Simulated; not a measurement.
# Sr2Ag2As2, PBE: a self-consistent calculation at fixed positions

Program: an electronic-structure code (development build), plane waves with its own PAW datasets. The cell is a slab in vacuum. It was generated, and needn't be a real material.

## Input

Lengths are in Å, energies in eV and positions fractional. Keys for the starting density, mixing and convergence are left out.

```yaml
crystal:
  lattice:
    - [4.502597, 0.0, 0.0]
    - [0.046646, 8.310006, 0.0]
    - [0.0, 0.0, 11.852688]
  atoms:
    - { symbol: Sr, position: [0.903966, 0.9927, 0.06083] }
    - { symbol: Sr, position: [0.897834, 0.49544, 0.054385] }
    - { symbol: Ag, position: [0.429891, 0.761811, 0.181813] }
    - { symbol: Ag, position: [0.910148, 0.247555, 0.299573] }
    - { symbol: As, position: [0.389803, 0.278998, 0.168834] }
    - { symbol: As, position: [0.838988, 0.733741, 0.281935] }
kpoints:
  mp_grid: { grid: [4, 2, 1], shift: [0.0, 0.0, 0.0] }
magnetization:
  spin_polarized: false
scf:
  occupations: { method: fermi_dirac }
  lower_state_search: "off"
hamiltonian:
  pseudopotentials: { kind: paw }
  xc: pbe
basis:
  ecutwfc: 420
```

## Result

- Free energy: -31980.6226 eV per cell, -5330.1038 eV per atom (its zero depends on the PAW datasets)
- Energy extrapolated to zero smearing: -31980.5307 eV per cell
- Valence electrons: 88
- k-points at the start of the run: 6
- Spin: not polarised

Electrons near each atom are the smooth valence density's integral over a sphere (radii in Å: Sr 1.40, Ag 1.40, As 1.40). The spheres may overlap, only waves up to 11 Å⁻¹ are summed, and the values aren't ionic charges.

| Atom | Electrons |
|---|---|
| Sr 1 | 7.96 |
| Sr 2 | 7.99 |
| Ag 3 | 18.21 |
| Ag 4 | 17.87 |
| As 5 | 13.90 |
| As 6 | 14.03 |

Long-wave Fourier components of the smooth valence density, as its integral over the cell times exp(-iG·r), in electrons:

| h k l | d, Å | Re | Im |
|---|---|---|---|
| 0 0 1 | 11.853 | 23.5 | -68.3 |
| 0 1 0 | 8.310 | -2.43 | 0.29 |
| 0 1 1 | 6.804 | 0.22 | 5.05 |
| 0 1 -1 | 6.804 | -1.49 | 1.37 |
| 0 0 2 | 5.926 | -32.7 | -19.8 |
| 0 1 2 | 4.825 | 6.90 | -2.07 |
| 0 1 -2 | 4.825 | -4.88 | -2.73 |
| 1 0 0 | 4.503 | 6.53 | 11.8 |
| 1 0 1 | 4.209 | 1.72 | -5.72 |
| 1 0 -1 | 4.209 | -13.9 | -2.67 |
| 0 2 0 | 4.155 | -40.6 | 4.58 |
| 1 1 0 | 3.968 | -2.91 | -10.8 |
| 0 0 3 | 3.951 | -1.92 | 12.1 |
| 1 -1 0 | 3.950 | 3.51 | 10.4 |

This state isn't known to be the ground state.
